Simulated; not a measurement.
# OP, PBE: a self-consistent calculation at fixed positions

Program: an electronic-structure code (development build), plane waves with its own PAW datasets. The cell is a known structure type with other elements put in, then strained and with its atoms displaced. It was generated, and needn't be a real material.

## Input

Lengths are in Å, energies in eV and positions fractional. Keys for the starting density, mixing and convergence are left out.

```yaml
crystal:
  lattice:
    - [-0.000287, 2.577619, 2.582824]
    - [2.566489, 0.010141, 2.572396]
    - [2.571371, 2.572073, 0.00526]
  atoms:
    - { symbol: O, position: [0.970513, 0.048608, 0.047347] }
    - { symbol: P, position: [0.303616, 0.234575, 0.133448] }
kpoints:
  mp_grid: { grid: [6, 6, 6], shift: [0.0, 0.0, 0.5] }
magnetization:
  spin_polarized: false
scf:
  occupations: { method: fermi_dirac }
  lower_state_search: "off"
hamiltonian:
  pseudopotentials: { kind: paw }
  xc: pbe
basis:
  ecutwfc: 420
```

## Result

- Free energy: -1320.1767 eV per cell, -660.0884 eV per atom (its zero depends on the PAW datasets)
- Energy extrapolated to zero smearing: -1320.1469 eV per cell
- Valence electrons: 11
- k-points at the start of the run: 108
- Spin: not polarised

Electrons near each atom are the smooth valence density's integral over a sphere (radii in Å: O 0.95, P 1.39). The spheres may overlap, only waves up to 11 Å⁻¹ are summed, and the values aren't ionic charges.

| Atom | Electrons |
|---|---|
| O 1 | 5.52 |
| P 2 | 4.21 |

Long-wave Fourier components of the smooth valence density, as its integral over the cell times exp(-iG·r), in electrons:

| h k l | d, Å | Re | Im |
|---|---|---|---|
| 1 0 0 | 2.975 | 3.81 | -0.73 |
| 1 1 1 | 2.975 | 3.31 | -0.34 |
| 0 0 1 | 2.967 | 5.09 | -2.37 |
| 0 1 0 | 2.959 | 4.27 | -2.84 |
| 1 1 0 | 2.575 | 2.89 | -0.22 |
| 1 0 1 | 2.570 | 2.94 | -0.87 |
| 0 1 1 | 2.569 | 2.46 | -3.02 |
| 2 1 1 | 1.825 | 2.71 | -0.60 |
| 1 0 -1 | 1.821 | 2.34 | 1.09 |
| 1 1 2 | 1.819 | 1.98 | -1.58 |
| 1 2 1 | 1.817 | 2.06 | -1.63 |
| 1 -1 0 | 1.815 | 2.41 | 1.14 |
| 0 1 -1 | 1.813 | 2.57 | -0.06 |
| 2 1 0 | 1.555 | 1.85 | 0.07 |

This state isn't known to be the ground state.
